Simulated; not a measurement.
# PbNiF6, LDA with spin-orbit coupling: a self-consistent calculation at fixed positions

Program: an electronic-structure code (development build), plane waves with its own PAW datasets. The cell is strained, with displaced atoms. It was generated, and needn't be a real material.

## Input

Lengths are in Å, energies in eV and positions fractional. Keys for the starting density, mixing and convergence are left out.

```yaml
crystal:
  lattice:
    - [2.481875, 4.234484, -0.061528]
    - [-2.587954, 4.295729, 0.032918]
    - [-0.049237, -2.858197, 4.657144]
  atoms:
    - { symbol: Pb, position: [0.488989, 0.501827, 0.507422] }
    - { symbol: Ni, position: [0.997041, 0.991243, 0.9993], spin: 2, spin_axis: [0.50562, 0.86267, -0.01253] }
    - { symbol: F, position: [0.267702, 0.608585, 0.769656] }
    - { symbol: F, position: [0.911411, 0.239225, 0.763229] }
    - { symbol: F, position: [0.62784, 0.892561, 0.755698] }
    - { symbol: F, position: [0.761297, 0.373874, 0.233634] }
    - { symbol: F, position: [0.086955, 0.764404, 0.237445] }
    - { symbol: F, position: [0.391085, 0.086944, 0.241184] }
kpoints:
  mp_grid: { grid: [5, 4, 4], shift: [0.0, 0.0, 0.0] }
magnetization:
  noncollinear: true
  spin_orbit: true
scf:
  occupations: { method: fermi_dirac }
hamiltonian:
  pseudopotentials: { kind: paw_fr }
  xc: lda
basis:
  ecutwfc: 420
```

## Result

- Free energy: -22172.2575 eV per cell, -2771.5322 eV per atom (its zero depends on the PAW datasets)
- Energy extrapolated to zero smearing: -22172.2437 eV per cell
- Valence electrons: 74
- k-points at the start of the run: 80
- Spin: spinor wavefunctions
- Total spin moment of the cell: about (0.5, 1.8, 0.6) μB

Electrons near each atom are the smooth valence density's integral over a sphere (radii in Å: Pb 1.40, Ni 1.38, F 0.96). The spheres may overlap, only waves up to 11 Å⁻¹ are summed, and the values aren't ionic charges. The spin moments are the program's own, under a smooth weight round each atom that overlaps its neighbours', so an atom can show some of a neighbour's spin and they needn't add up to the total.

| Atom | Electrons | Spin moment (x, y, z), μB |
|---|---|---|
| Pb 1 | 12.40 | 0.00, 0.02, 0.01 |
| Ni 2 | 18.35 | 0.43, 1.46, 0.46 |
| F 3 | 6.73 | 0.03, 0.09, 0.03 |
| F 4 | 6.69 | 0.03, 0.11, 0.04 |
| F 5 | 6.73 | 0.04, 0.15, 0.05 |
| F 6 | 6.67 | 0.04, 0.12, 0.04 |
| F 7 | 6.71 | 0.04, 0.14, 0.04 |
| F 8 | 6.69 | 0.04, 0.12, 0.04 |

Long-wave Fourier components of the smooth valence density, as its integral over the cell times exp(-iG·r), in electrons:

| h k l | d, Å | Re | Im |
|---|---|---|---|
| 0 0 1 | 4.645 | 8.45 | 0.49 |
| 0 1 0 | 4.234 | 7.47 | 1.04 |
| 1 1 -1 | 4.086 | 7.18 | -0.15 |
| 1 0 0 | 4.077 | 6.80 | 0.28 |
| 1 0 -1 | 3.724 | 26.1 | 1.69 |
| 0 1 -1 | 3.676 | 25.6 | 1.99 |
| 1 1 0 | 3.625 | 26.3 | 1.14 |
| 0 1 1 | 2.771 | 16.7 | -0.53 |
| 1 1 -2 | 2.708 | 17.0 | 1.76 |
| 1 0 1 | 2.664 | 17.3 | -0.23 |
| 1 -1 0 | 2.533 | 5.58 | 1.18 |
| 1 2 -1 | 2.506 | 4.66 | 1.85 |
| 2 1 -1 | 2.453 | 2.13 | 3.22 |
| 1 0 -2 | 2.379 | 4.64 | -1.30 |

This state isn't known to be the ground state.
